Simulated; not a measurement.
# Rh2Pb4, a composed functional: a self-consistent calculation at fixed positions

Program: an electronic-structure code (development build), plane waves with its own PAW datasets. The cell is a known structure type with other elements put in, then strained and with its atoms displaced. It was generated, and needn't be a real material.

## Input

Lengths are in Å, energies in eV and positions fractional. Keys for the starting density, mixing and convergence are left out.

```yaml
crystal:
  lattice:
    - [0.103818, 0.082111, 5.600757]
    - [3.513404, -3.390263, 2.813682]
    - [3.575186, 3.555863, -2.686429]
  atoms:
    - { symbol: Rh, position: [0.221429, 0.024648, 0.009374] }
    - { symbol: Rh, position: [0.730761, 0.016964, 0.996689] }
    - { symbol: Pb, position: [0.668546, 0.515698, 0.814212] }
    - { symbol: Pb, position: [0.137251, 0.204479, 0.480687] }
    - { symbol: Pb, position: [0.387442, 0.462764, 0.174794] }
    - { symbol: Pb, position: [0.85994, 0.786155, 0.482715] }
kpoints:
  mp_grid: { grid: [3, 2, 2], shift: [0, 0, 0] }
magnetization:
  spin_polarized: false
scf:
  occupations: { method: fermi_dirac }
hamiltonian:
  pseudopotentials: { kind: paw }
  xc:
    exchange: hjs_pbesol
    correlation: pbesol
    exx: { coeff: 0.151, omega: 0.265 }
basis:
  ecutwfc: 420
```

## Result

The hybrid ran on the mesh above. Its free energy and density were then corrected to a 4×4×4 mesh, by adding the change that a PBEsol run showed between the two meshes.

- Free energy: -59822.8558 eV per cell, -9970.4760 eV per atom (its zero depends on the PAW datasets)
- Valence electrons: 90
- k-points at the start of the run: 8
- Spin: not polarised

Electrons near each atom are the smooth valence density's integral over a sphere (radii in Å: Rh 1.40, Pb 1.40). The spheres may overlap, only waves up to 11 Å⁻¹ are summed, and the values aren't ionic charges.

| Atom | Electrons |
|---|---|
| Rh 1 | 16.15 |
| Rh 2 | 16.20 |
| Pb 3 | 12.02 |
| Pb 4 | 12.04 |
| Pb 5 | 12.07 |
| Pb 6 | 12.01 |

Long-wave Fourier components of the smooth valence density, as its integral over the cell times exp(-iG·r), in electrons:

| h k l | d, Å | Re | Im |
|---|---|---|---|
| 0 0 1 | 5.104 | 16.4 | -2.74 |
| 0 1 0 | 4.874 | 12.5 | -4.98 |
| 1 1 0 | 4.468 | -1.51 | -1.55 |
| 1 0 0 | 4.436 | 1.17 | 2.48 |
| 1 1 -1 | 4.318 | 1.44 | 0.80 |
| 1 0 -1 | 4.316 | -2.43 | -0.13 |
| 0 1 1 | 3.540 | 9.68 | -5.32 |
| 0 1 -1 | 3.510 | 15.1 | -2.49 |
| 1 1 1 | 2.848 | 21.3 | 0.19 |
| 1 0 1 | 2.832 | -22.7 | 0.76 |
| 2 1 -1 | 2.798 | 7.18 | -9.08 |
| 1 0 -2 | 2.739 | 23.5 | -4.71 |
| 1 2 0 | 2.736 | -17.6 | -0.59 |
| 1 1 -2 | 2.732 | -19.2 | 3.93 |

This state isn't known to be the ground state.
